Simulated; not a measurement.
# Mg2As2Sr, a composed functional: a self-consistent calculation at fixed positions

Program: an electronic-structure code (development build), plane waves with its own PAW datasets. The cell is disordered. It was generated, and needn't be a real material.

## Input

Lengths are in Å, energies in eV and positions fractional. Keys for the starting density, mixing and convergence are left out.

```yaml
crystal:
  lattice:
    - [4.810806, -1.094888, 0.284623]
    - [0.165383, 6.069211, 0.846127]
    - [-0.09815, -1.336287, 4.766677]
  atoms:
    - { symbol: Mg, position: [0.64296, 0.528748, 0.419077] }
    - { symbol: Mg, position: [0.087152, 0.242254, 0.327995] }
    - { symbol: As, position: [0.756677, 0.971323, 0.713016] }
    - { symbol: As, position: [0.539959, 0.006267, 0.238519] }
    - { symbol: Sr, position: [0.120619, 0.629431, 0.890404] }
kpoints:
  mp_grid: { grid: [4, 3, 4], shift: [0.0, 0.0, 0.5] }
magnetization:
  spin_polarized: false
scf:
  occupations: { method: fermi_dirac, width: 0.0301 }
  lower_state_search: "off"
hamiltonian:
  pseudopotentials: { kind: paw }
  xc: { exchange: r2scan, correlation: pbesol }
basis:
  ecutwfc: 500
```

## Result

- Free energy: -17159.6875 eV per cell, -3431.9375 eV per atom (its zero depends on the PAW datasets)
- Energy extrapolated to zero smearing: -17159.6833 eV per cell
- Valence electrons: 60
- k-points at the start of the run: 24
- Spin: not polarised

Electrons near each atom are the smooth valence density's integral over a sphere (radii in Å: Mg 1.40, As 1.40, Sr 1.40). The spheres may overlap, only waves up to 11 Å⁻¹ are summed, and the values aren't ionic charges.

| Atom | Electrons |
|---|---|
| Mg 1 | 8.82 |
| Mg 2 | 8.84 |
| As 3 | 13.94 |
| As 4 | 13.95 |
| Sr 5 | 8.00 |

Long-wave Fourier components of the smooth valence density, as the integral over the cell of the density times exp(-iG·r), in electrons:

| h k l | d, Å | Re | Im |
|---|---|---|---|
| 0 1 0 | 5.981 | 12.9 | 0.28 |
| 0 0 1 | 4.893 | -8.12 | -7.45 |
| 1 0 0 | 4.844 | -4.75 | 13.2 |
| 1 -1 0 | 4.134 | -4.91 | 15.2 |
| 0 1 -1 | 4.031 | 13.4 | 4.91 |
| 0 1 1 | 3.583 | -9.20 | 5.66 |
| 1 0 1 | 3.575 | -3.24 | 1.86 |
| 1 1 0 | 3.479 | -12.2 | 6.27 |
| 1 -1 1 | 3.411 | -17.1 | 2.24 |
| 1 0 -1 | 3.323 | 9.15 | -18.1 |
| 0 2 0 | 2.990 | 18.6 | -4.99 |
| 1 -1 -1 | 2.954 | -6.95 | -4.14 |
| 1 1 -1 | 2.859 | 16.0 | 0.17 |
| 1 1 1 | 2.812 | -19.0 | 18.6 |

This state isn't known to be the ground state.
